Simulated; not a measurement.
# Y4Ag4Mg2, a composed functional: a self-consistent calculation at fixed positions

Program: an electronic-structure code (development build), plane waves with its own PAW datasets. The cell is a known structure type with other elements put in, at an estimated volume. It was generated, and needn't be a real material.

## Input

Lengths are in Å, energies in eV and positions fractional. Keys for the starting density, mixing and convergence are left out.

```yaml
crystal:
  lattice:
    - [7.946671, 0.0, 0.0]
    - [0.0, 7.946671, 0.0]
    - [0.0, 0.0, 3.897948]
  atoms:
    - { symbol: "Y", position: [0.17159, 0.67159, 0.5] }
    - { symbol: "Y", position: [0.32841, 0.17159, 0.5] }
    - { symbol: "Y", position: [0.82841, 0.32841, 0.5] }
    - { symbol: "Y", position: [0.67159, 0.82841, 0.5] }
    - { symbol: Ag, position: [0.37839, 0.87839, 0.0] }
    - { symbol: Ag, position: [0.12161, 0.37839, 0.0] }
    - { symbol: Ag, position: [0.62161, 0.12161, 0.0] }
    - { symbol: Ag, position: [0.87839, 0.62161, 0.0] }
    - { symbol: Mg, position: [0.0, 0.0, 0.0] }
    - { symbol: Mg, position: [0.5, 0.5, 0.0] }
kpoints:
  mp_grid: { grid: [3, 3, 5], shift: [0.5, 0.5, 0.0] }
magnetization:
  spin_polarized: false
scf:
  occupations: { method: fermi_dirac, width: 0.0509 }
  lower_state_search: "off"
hamiltonian:
  pseudopotentials: { kind: paw }
  xc: { exchange: r2scan, correlation: pbe }
basis:
  ecutwfc: 500
```

## Result

- Free energy: -49706.0926 eV per cell, -4970.6093 eV per atom (its zero depends on the PAW datasets)
- Energy extrapolated to zero smearing: -49706.0281 eV per cell
- Valence electrons: 140
- k-points at the start of the run: 9
- Spin: not polarised

Electrons near each atom are the smooth valence density's integral over a sphere (radii in Å: Y 1.40, Ag 1.40, Mg 1.40). The spheres may overlap, only waves up to 11 Å⁻¹ are summed, and the values aren't ionic charges.

| Atom | Electrons |
|---|---|
| Y 1 | 8.74 |
| Y 2 | 8.74 |
| Y 3 | 8.74 |
| Y 4 | 8.74 |
| Ag 5 | 18.22 |
| Ag 6 | 18.22 |
| Ag 7 | 18.22 |
| Ag 8 | 18.22 |
| Mg 9 | 8.82 |
| Mg 10 | 8.82 |

Long-wave Fourier components of the smooth valence density, as its integral over the cell times exp(-iG·r), in electrons:

| h k l | d, Å | Re | Im |
|---|---|---|---|
| 1 1 0 | 5.619 | -24.9 | 0.00 |
| 1 -1 0 | 5.619 | -24.9 | 0.00 |
| 0 2 0 | 3.973 | 3.45 | 0.00 |
| 2 0 0 | 3.973 | 3.45 | 0.00 |
| 0 0 1 | 3.898 | 48.2 | 0.00 |
| 1 2 0 | 3.554 | 20.9 | 0.00 |
| 1 -2 0 | 3.554 | -20.9 | 0.00 |
| 2 1 0 | 3.554 | -20.9 | 0.00 |
| 2 -1 0 | 3.554 | 20.9 | 0.00 |
| 1 1 1 | 3.203 | -7.98 | 0.00 |
| 1 1 -1 | 3.203 | -7.98 | 0.00 |
| 1 -1 1 | 3.203 | -7.98 | 0.00 |
| 1 -1 -1 | 3.203 | -7.98 | 0.00 |
| 2 2 0 | 2.810 | 19.6 | 0.00 |

This state isn't known to be the ground state.
